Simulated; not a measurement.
# Gd2Sn2Au2, r2SCAN: a self-consistent calculation at fixed positions

Program: an electronic-structure code (development build), plane waves with its own PAW datasets. The cell is a known structure type with other elements put in, at an estimated volume. It was generated, and needn't be a real material.

## Input

Lengths are in Å, energies in eV and positions fractional. Keys for the starting density, mixing and convergence are left out.

```yaml
crystal:
  lattice:
    - [2.379219, 4.120926, 0.0]
    - [-2.379219, 4.120926, 0.0]
    - [0.0, 0.0, 7.767316]
  atoms:
    - { symbol: Gd, position: [0.0, 0.0, 0.02326] }
    - { symbol: Gd, position: [0.0, 0.0, 0.52326] }
    - { symbol: Sn, position: [0.6667, 0.6666, 0.8014] }
    - { symbol: Sn, position: [0.3334, 0.3333, 0.3014] }
    - { symbol: Au, position: [0.6667, 0.6666, 0.22] }
    - { symbol: Au, position: [0.3334, 0.3333, 0.72] }
kpoints:
  mp_grid: { grid: [5, 5, 3], shift: [0.0, 0.0, 0.5] }
magnetization:
  spin_polarized: false
scf:
  occupations: { method: fermi_dirac }
  lower_state_search: standard
hamiltonian:
  pseudopotentials: { kind: paw }
  xc: r2scan
basis:
  ecutwfc: 500
```

## Result

- Free energy: -57086.1273 eV per cell, -9514.3545 eV per atom (its zero depends on the PAW datasets)
- Energy extrapolated to zero smearing: -57085.9752 eV per cell
- Valence electrons: 102
- k-points at the start of the run: 24
- Spin: not polarised

Electrons near each atom are the smooth valence density's integral over a sphere (radii in Å: Gd 1.40, Sn 1.40, Au 1.40). The spheres may overlap, only waves up to 11 Å⁻¹ are summed, and the values aren't ionic charges.

| Atom | Electrons |
|---|---|
| Gd 1 | 15.77 |
| Gd 2 | 15.77 |
| Sn 3 | 12.33 |
| Sn 4 | 12.33 |
| Au 5 | 17.90 |
| Au 6 | 17.90 |

Long-wave Fourier components of the smooth valence density, as its integral over the cell times exp(-iG·r), in electrons:

| h k l | d, Å | Re | Im |
|---|---|---|---|
| 0 1 0 | 4.121 | 1.22 | -0.01 |
| 1 0 0 | 4.121 | 1.22 | 0.01 |
| 1 1 0 | 4.121 | 1.23 | 0.00 |
| 0 0 2 | 3.884 | -17.8 | -5.80 |
| 0 1 1 | 3.640 | 7.57 | 9.67 |
| 0 1 -1 | 3.640 | -7.57 | 9.66 |
| 1 0 1 | 3.640 | 7.57 | 9.66 |
| 1 0 -1 | 3.640 | -7.57 | 9.67 |
| 1 1 1 | 3.640 | -7.57 | -9.67 |
| 1 1 -1 | 3.640 | 7.57 | -9.67 |
| 0 1 2 | 2.826 | 35.6 | -6.36 |
| 0 1 -2 | 2.826 | 35.6 | 6.37 |
| 1 0 2 | 2.826 | 35.6 | -6.37 |
| 1 0 -2 | 2.826 | 35.6 | 6.36 |

This state isn't known to be the ground state.
